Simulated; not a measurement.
# LaAlS2O8, PBEsol: a self-consistent calculation at fixed positions

Program: an electronic-structure code (development build), plane waves with its own PAW datasets. The cell is a known structure type with other elements put in, at an estimated volume. It was generated, and needn't be a real material.

## Input

Lengths are in Å, energies in eV and positions fractional. Keys for the starting density, mixing and convergence are left out.

```yaml
crystal:
  lattice:
    - [4.607902, 0.0, 0.0]
    - [-2.303951, 3.990564, 0.0]
    - [0.0, 0.0, 7.794071]
  atoms:
    - { symbol: La, position: [0.0, 0.0, 0.0] }
    - { symbol: Al, position: [0.0, 0.0, 0.5] }
    - { symbol: S, position: [0.3333, 0.6667, 0.222] }
    - { symbol: S, position: [0.6667, 0.3333, 0.778] }
    - { symbol: O, position: [0.3333, 0.6667, 0.016] }
    - { symbol: O, position: [0.6667, 0.3333, 0.984] }
    - { symbol: O, position: [0.328, 0.344, 0.317] }
    - { symbol: O, position: [0.656, 0.984, 0.317] }
    - { symbol: O, position: [0.016, 0.672, 0.317] }
    - { symbol: O, position: [0.344, 0.328, 0.683] }
    - { symbol: O, position: [0.984, 0.656, 0.683] }
    - { symbol: O, position: [0.672, 0.016, 0.683] }
kpoints:
  mp_grid: { grid: [5, 5, 3], shift: [0.0, 0.0, 0.0] }
magnetization:
  spin_polarized: false
scf:
  occupations: { method: gaussian, width: 0.045 }
  lower_state_search: "off"
hamiltonian:
  pseudopotentials: { kind: paw }
  xc: pbesol
basis:
  ecutwfc: 420
```

## Result

- Free energy: -12938.8095 eV per cell, -1078.2341 eV per atom (its zero depends on the PAW datasets)
- Energy extrapolated to zero smearing: -12938.8072 eV per cell
- Valence electrons: 74
- k-points at the start of the run: 24
- Spin: not polarised

Electrons near each atom are the smooth valence density's integral over a sphere (radii in Å: La 1.40, Al 1.40, S 1.32, O 0.95). The spheres may overlap, only waves up to 11 Å⁻¹ are summed, and the values aren't ionic charges.

| Atom | Electrons |
|---|---|
| La 1 | 8.12 |
| Al 2 | 2.20 |
| S 3 | 7.69 |
| S 4 | 7.69 |
| O 5 | 5.76 |
| O 6 | 5.76 |
| O 7 | 5.70 |
| O 8 | 5.70 |
| O 9 | 5.70 |
| O 10 | 5.70 |
| O 11 | 5.70 |
| O 12 | 5.70 |

Long-wave Fourier components of the smooth valence density, as its integral over the cell times exp(-iG·r), in electrons:

| h k l | d, Å | Re | Im |
|---|---|---|---|
| 0 0 1 | 7.794 | 5.90 | 0.00 |
| 1 0 0 | 3.991 | -1.97 | 0.00 |
| 0 1 0 | 3.991 | -1.97 | 0.00 |
| 1 -1 0 | 3.991 | -1.98 | 0.00 |
| 0 0 2 | 3.897 | -10.0 | 0.00 |
| 1 0 1 | 3.552 | -7.89 | 0.00 |
| 1 0 -1 | 3.552 | 6.32 | 0.00 |
| 0 1 1 | 3.552 | 6.32 | 0.00 |
| 0 1 -1 | 3.552 | -7.89 | 0.00 |
| 1 -1 1 | 3.552 | 6.31 | 0.00 |
| 1 -1 -1 | 3.552 | -7.89 | 0.00 |
| 0 1 2 | 2.788 | 3.39 | 0.00 |
| 0 1 -2 | 2.788 | -0.08 | 0.00 |
| 1 0 2 | 2.788 | -0.08 | 0.00 |

This state isn't known to be the ground state.
